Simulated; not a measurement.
# Ag8O12C4Br, a composed functional: a self-consistent calculation at fixed positions

Program: an electronic-structure code (development build), plane waves with its own PAW datasets. The cell is a crystal's, with a point defect. It was generated, and needn't be a real material.

## Input

Lengths are in Å, energies in eV and positions fractional. Keys for the starting density, mixing and convergence are left out.

```yaml
crystal:
  lattice:
    - [4.877578, 0.023153, 0.046796]
    - [0.045565, 9.626337, -0.108847]
    - [-0.162294, -0.0752, 6.452412]
  atoms:
    - { symbol: Ag, position: [0.224797, 0.07238, 0.11148] }
    - { symbol: Ag, position: [0.188408, 0.075992, 0.615927] }
    - { symbol: Ag, position: [0.779527, 0.574609, 0.38195] }
    - { symbol: Ag, position: [0.784652, 0.575511, 0.895965] }
    - { symbol: Ag, position: [0.792565, 0.919628, 0.395216] }
    - { symbol: Ag, position: [0.783182, 0.925843, 0.875338] }
    - { symbol: Ag, position: [0.217198, 0.422132, 0.107961] }
    - { symbol: Ag, position: [0.214307, 0.426284, 0.604282] }
    - { symbol: O, position: [0.976261, 0.248244, 0.4336] }
    - { symbol: O, position: [0.990923, 0.249313, 0.952415] }
    - { symbol: O, position: [0.010737, 0.75185, 0.046133] }
    - { symbol: O, position: [0.017522, 0.750461, 0.536447] }
    - { symbol: O, position: [0.394324, 0.638471, 0.167293] }
    - { symbol: O, position: [0.400195, 0.638898, 0.673861] }
    - { symbol: O, position: [0.60632, 0.141442, 0.32902] }
    - { symbol: O, position: [0.604275, 0.127922, 0.836777] }
    - { symbol: O, position: [0.623173, 0.36993, 0.337272] }
    - { symbol: O, position: [0.617537, 0.358983, 0.838829] }
    - { symbol: O, position: [0.414183, 0.868566, 0.171432] }
    - { symbol: O, position: [0.38363, 0.863314, 0.67706] }
    - { symbol: C, position: [0.276841, 0.748759, 0.127217] }
    - { symbol: C, position: [0.260636, 0.747633, 0.632905] }
    - { symbol: C, position: [0.736656, 0.243438, 0.372018] }
    - { symbol: C, position: [0.725838, 0.249014, 0.868142] }
    - { symbol: Br, position: [0.338768, 0.832017, 0.906376] }
kpoints:
  mp_grid: { grid: [4, 2, 3], shift: [0.0, 0.0, 0.5] }
magnetization:
  spin_polarized: false
scf:
  occupations: { method: gaussian, width: 0.028 }
  lower_state_search: "off"
hamiltonian:
  pseudopotentials: { kind: paw }
  xc: { exchange: { slater: 0.46, rpbe: 0.54 }, correlation: lda }
total_charge: 2
basis:
  ecutwfc: 420
```

## Result

- Free energy: -71065.1823 eV per cell, -2842.6073 eV per atom (its zero depends on the PAW datasets)
- Energy extrapolated to zero smearing: -71065.1789 eV per cell
- Valence electrons: 245
- k-points at the start of the run: 14
- Spin: not polarised

Electrons near each atom are the smooth valence density's integral over a sphere (radii in Å: Ag 1.40, O 0.95, C 1.06, Br 1.40). The spheres may overlap, only waves up to 11 Å⁻¹ are summed, and the values aren't ionic charges.

| Atom | Electrons |
|---|---|
| Ag 1 | 17.94 |
| Ag 2 | 17.87 |
| Ag 3 | 17.92 |
| Ag 4 | 17.88 |
| Ag 5 | 17.90 |
| Ag 6 | 18.13 |
| Ag 7 | 17.85 |
| Ag 8 | 17.81 |
| O 9 | 6.00 |
| O 10 | 5.76 |
| O 11 | 5.85 |
| O 12 | 5.85 |
| O 13 | 5.99 |
| O 14 | 5.93 |
| O 15 | 6.04 |
| O 16 | 5.86 |
| O 17 | 5.82 |
| O 18 | 6.04 |
| O 19 | 6.00 |
| O 20 | 6.34 |
| C 21 | 6.04 |
| C 22 | 5.98 |
| C 23 | 6.30 |
| C 24 | 5.81 |
| Br 25 | 9.22 |

Long-wave Fourier components of the smooth valence density, as its integral over the cell times exp(-iG·r), in electrons:

| h k l | d, Å | Re | Im |
|---|---|---|---|
| 0 1 0 | 9.624 | 3.50 | 5.89 |
| 0 0 1 | 6.452 | 5.15 | 2.72 |
| 0 1 -1 | 5.417 | 4.65 | -1.60 |
| 0 1 1 | 5.303 | -1.53 | 7.43 |
| 1 0 0 | 4.877 | 13.5 | -2.10 |
| 0 2 0 | 4.812 | 32.9 | 4.44 |
| 1 1 0 | 4.366 | -18.0 | -5.39 |
| 1 -1 0 | 4.335 | 19.6 | 1.07 |
| 1 0 -1 | 3.920 | -7.71 | -4.57 |
| 0 2 -1 | 3.901 | 0.87 | 0.58 |
| 1 0 1 | 3.862 | -3.59 | -3.53 |
| 0 2 1 | 3.816 | -3.58 | 1.09 |
| 1 1 -1 | 3.657 | -2.60 | -7.65 |
| 1 -1 -1 | 3.604 | -2.89 | -1.41 |

This state isn't known to be the ground state.
